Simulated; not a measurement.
# SbY2Na3O6, PBE: a self-consistent calculation at fixed positions

Program: an electronic-structure code (development build), plane waves with its own PAW datasets. The cell is a known structure type with other elements put in, at an estimated volume. It was generated, and needn't be a real material.

## Input

Lengths are in Å, energies in eV and positions fractional. Keys for the starting density, mixing and convergence are left out.

```yaml
crystal:
  lattice:
    - [2.896088, 5.003168, 0.0]
    - [2.896088, -5.003168, 0.0]
    - [1.960215, 0.0, -5.697601]
  atoms:
    - { symbol: Sb, position: [0.0, 0.0, 0.0] }
    - { symbol: "Y", position: [0.6664, 0.3336, 0.0] }
    - { symbol: "Y", position: [0.3336, 0.6664, 0.0] }
    - { symbol: Na, position: [0.5, 0.5, 0.5] }
    - { symbol: Na, position: [0.8328, 0.1672, 0.5] }
    - { symbol: Na, position: [0.1672, 0.8328, 0.5] }
    - { symbol: O, position: [0.6316, 0.943, 0.2094] }
    - { symbol: O, position: [0.057, 0.3684, 0.7906] }
    - { symbol: O, position: [0.3684, 0.057, 0.7906] }
    - { symbol: O, position: [0.943, 0.6316, 0.2094] }
    - { symbol: O, position: [0.7579, 0.7579, 0.8039] }
    - { symbol: O, position: [0.2421, 0.2421, 0.1961] }
kpoints:
  mp_grid: { grid: [4, 4, 3], shift: [0.5, 0.5, 0.0] }
magnetization:
  spin_polarized: false
scf:
  occupations: { method: fermi_dirac }
  lower_state_search: "off"
hamiltonian:
  pseudopotentials: { kind: paw }
  xc: pbe
basis:
  ecutwfc: 420
```

## Result

- Free energy: -22056.3996 eV per cell, -1838.0333 eV per atom (its zero depends on the PAW datasets)
- Energy extrapolated to zero smearing: -22056.3989 eV per cell
- Valence electrons: 100
- k-points at the start of the run: 16
- Spin: not polarised

Electrons near each atom are the smooth valence density's integral over a sphere (radii in Å: Sb 1.40, Y 1.40, Na 1.40, O 0.95). The spheres may overlap, only waves up to 11 Å⁻¹ are summed, and the values aren't ionic charges.

| Atom | Electrons |
|---|---|
| Sb 1 | 13.52 |
| Y 2 | 9.08 |
| Y 3 | 9.08 |
| Na 4 | 8.32 |
| Na 5 | 8.34 |
| Na 6 | 8.34 |
| O 7 | 5.69 |
| O 8 | 5.69 |
| O 9 | 5.69 |
| O 10 | 5.69 |
| O 11 | 5.71 |
| O 12 | 5.71 |

Long-wave Fourier components of the smooth valence density, as its integral over the cell times exp(-iG·r), in electrons:

| h k l | d, Å | Re | Im |
|---|---|---|---|
| 0 0 1 | 5.698 | 15.0 | 0.00 |
| 1 -1 0 | 5.003 | 6.58 | 0.00 |
| 0 1 0 | 4.804 | 7.22 | 0.00 |
| 1 0 0 | 4.804 | 7.22 | 0.00 |
| 0 1 1 | 4.332 | 5.88 | 0.00 |
| 1 0 1 | 4.332 | 5.88 | 0.00 |
| 1 -1 1 | 3.760 | 5.29 | 0.00 |
| 1 -1 -1 | 3.760 | 5.29 | 0.00 |
| 0 1 -1 | 3.245 | 3.30 | 0.00 |
| 1 0 -1 | 3.245 | 3.30 | 0.00 |
| 1 1 1 | 2.858 | -1.14 | 0.00 |
| 0 0 2 | 2.849 | 15.8 | 0.00 |
| 1 -2 0 | 2.849 | -4.79 | 0.00 |
| 2 -1 0 | 2.849 | -4.79 | 0.00 |

This state isn't known to be the ground state.
